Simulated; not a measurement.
# CsReMo2O8, PBE: a self-consistent calculation at fixed positions

Program: an electronic-structure code (development build), plane waves with its own PAW datasets. The cell is a known structure type with other elements put in, then strained and with its atoms displaced. It was generated, and needn't be a real material.

## Input

Lengths are in Å, energies in eV and positions fractional. Keys for the starting density, mixing and convergence are left out.

```yaml
crystal:
  lattice:
    - [5.591558, 0.072947, 0.049241]
    - [-2.732605, 4.998978, -0.017278]
    - [0.071294, 0.012275, 8.349628]
  atoms:
    - { symbol: Cs, position: [0.99079, 0.004896, 0.994473] }
    - { symbol: Re, position: [0.005152, 0.994932, 0.505062] }
    - { symbol: Mo, position: [0.344083, 0.681662, 0.698462] }
    - { symbol: Mo, position: [0.666621, 0.333398, 0.292618] }
    - { symbol: O, position: [0.335334, 0.653906, 0.91273] }
    - { symbol: O, position: [0.664924, 0.307029, 0.085778] }
    - { symbol: O, position: [0.168705, 0.315512, 0.641905] }
    - { symbol: O, position: [0.673046, 0.843751, 0.650112] }
    - { symbol: O, position: [0.13743, 0.83797, 0.638263] }
    - { symbol: O, position: [0.315035, 0.144703, 0.3548] }
    - { symbol: O, position: [0.847037, 0.688846, 0.360206] }
    - { symbol: O, position: [0.85676, 0.163224, 0.360774] }
kpoints:
  mp_grid: { grid: [4, 4, 2], shift: [0.0, 0.5, 0.5] }
magnetization:
  spin_polarized: false
scf:
  occupations: { method: fermi_dirac }
  lower_state_search: "off"
hamiltonian:
  pseudopotentials: { kind: paw }
  xc: pbe
basis:
  ecutwfc: 420
```

## Result

- Free energy: -30991.9117 eV per cell, -2582.6593 eV per atom (its zero depends on the PAW datasets)
- Energy extrapolated to zero smearing: -30991.8297 eV per cell
- Valence electrons: 100
- k-points at the start of the run: 16
- Spin: not polarised

Electrons near each atom are the smooth valence density's integral over a sphere (radii in Å: Cs 1.40, Re 1.40, Mo 1.40, O 0.95). The spheres may overlap, only waves up to 11 Å⁻¹ are summed, and the values aren't ionic charges.

| Atom | Electrons |
|---|---|
| Cs 1 | 6.68 |
| Re 2 | 14.57 |
| Mo 3 | 14.26 |
| Mo 4 | 14.00 |
| O 5 | 5.63 |
| O 6 | 5.70 |
| O 7 | 5.72 |
| O 8 | 5.92 |
| O 9 | 5.89 |
| O 10 | 5.79 |
| O 11 | 5.74 |
| O 12 | 5.77 |

Long-wave Fourier components of the smooth valence density, as its integral over the cell times exp(-iG·r), in electrons:

| h k l | d, Å | Re | Im |
|---|---|---|---|
| 0 0 1 | 8.349 | -25.1 | 0.65 |
| 0 1 0 | 5.034 | 10.4 | 0.27 |
| 1 0 0 | 4.941 | 8.44 | -0.04 |
| 1 -1 0 | 4.835 | 8.39 | 0.08 |
| 0 1 1 | 4.316 | -39.7 | -1.28 |
| 0 1 -1 | 4.306 | 16.0 | -2.10 |
| 1 0 1 | 4.283 | 14.0 | 0.77 |
| 1 0 -1 | 4.221 | -38.5 | 1.79 |
| 1 -1 1 | 4.209 | -39.1 | 3.06 |
| 0 0 2 | 4.174 | -2.61 | -1.01 |
| 1 -1 -1 | 4.159 | 15.0 | 0.23 |
| 0 1 2 | 3.217 | 21.8 | -1.02 |
| 1 0 2 | 3.215 | 8.68 | 0.04 |
| 0 1 -2 | 3.209 | 7.12 | 0.78 |

This state isn't known to be the ground state.
